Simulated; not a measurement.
# KF6RhRb2, a composed functional: a self-consistent calculation at fixed positions

Program: an electronic-structure code (development build), plane waves with its own PAW datasets. The cell matches entry 1539954 of the Crystallography Open Database, at 0.971 times its volume per atom.

## Input

Lengths are in Å, energies in eV and positions fractional. Keys for the starting density, mixing and convergence are left out.

```yaml
crystal:
  lattice:
    - [0.0, 4.394584, 4.394584]
    - [4.394584, 0.0, 4.394584]
    - [4.394584, 4.394584, 0.0]
  atoms:
    - { symbol: K, position: [0.5, 0.5, 0.5] }
    - { symbol: F, position: [0.776, 0.224, 0.224] }
    - { symbol: F, position: [0.224, 0.776, 0.224] }
    - { symbol: F, position: [0.224, 0.776, 0.776] }
    - { symbol: F, position: [0.776, 0.224, 0.776] }
    - { symbol: F, position: [0.224, 0.224, 0.776] }
    - { symbol: F, position: [0.776, 0.776, 0.224] }
    - { symbol: Rh, position: [0.0, 0.0, 0.0] }
    - { symbol: Rb, position: [0.25, 0.25, 0.25] }
    - { symbol: Rb, position: [0.75, 0.75, 0.75] }
kpoints:
  mp_grid: { grid: [2, 2, 2], shift: [0, 0, 0] }
magnetization:
  spin_polarized: false
scf:
  occupations: { method: fermi_dirac }
hamiltonian:
  pseudopotentials: { kind: paw }
  xc: { preset: r2scan0, exx: 0.385 }
basis:
  ecutwfc: 500
```

## Result

The hybrid ran on the mesh above. Its free energy and density were then corrected to a 4×4×4 mesh, by adding the change that an r2SCAN run showed between the two meshes.

- Free energy: -19374.7972 eV per cell, -1937.4797 eV per atom (its zero depends on the PAW datasets)
- Valence electrons: 86
- k-points at the start of the run: 3
- Spin: not polarised

Electrons near each atom are the smooth valence density's integral over a sphere (radii in Å: K 1.40, F 0.96, Rh 1.40, Rb 1.40). The spheres may overlap, only waves up to 11 Å⁻¹ are summed, and the values aren't ionic charges.

| Atom | Electrons |
|---|---|
| K 1 | 7.97 |
| F 2 | 6.79 |
| F 3 | 6.79 |
| F 4 | 6.79 |
| F 5 | 6.79 |
| F 6 | 6.79 |
| F 7 | 6.79 |
| Rh 8 | 16.64 |
| Rb 9 | 7.44 |
| Rb 10 | 7.44 |

Long-wave Fourier components of the smooth valence density, as its integral over the cell times exp(-iG·r), in electrons:

| h k l | d, Å | Re | Im |
|---|---|---|---|
| 0 0 1 | 5.074 | 13.3 | 0.00 |
| 0 1 0 | 5.074 | 13.3 | 0.00 |
| 1 0 0 | 5.074 | 13.3 | 0.00 |
| 1 1 1 | 5.074 | 13.3 | 0.00 |
| 0 1 1 | 4.395 | 21.2 | 0.00 |
| 1 0 1 | 4.395 | 21.2 | 0.00 |
| 1 1 0 | 4.395 | 21.2 | 0.00 |
| 0 1 -1 | 3.107 | 14.6 | 0.00 |
| 1 0 -1 | 3.107 | 14.6 | 0.00 |
| 1 1 2 | 3.107 | 14.6 | 0.00 |
| 1 2 1 | 3.107 | 14.6 | 0.00 |
| 1 -1 0 | 3.107 | 14.6 | 0.00 |
| 2 1 1 | 3.107 | 14.6 | 0.00 |
| 0 1 2 | 2.650 | 3.40 | 0.00 |

This state isn't known to be the ground state.
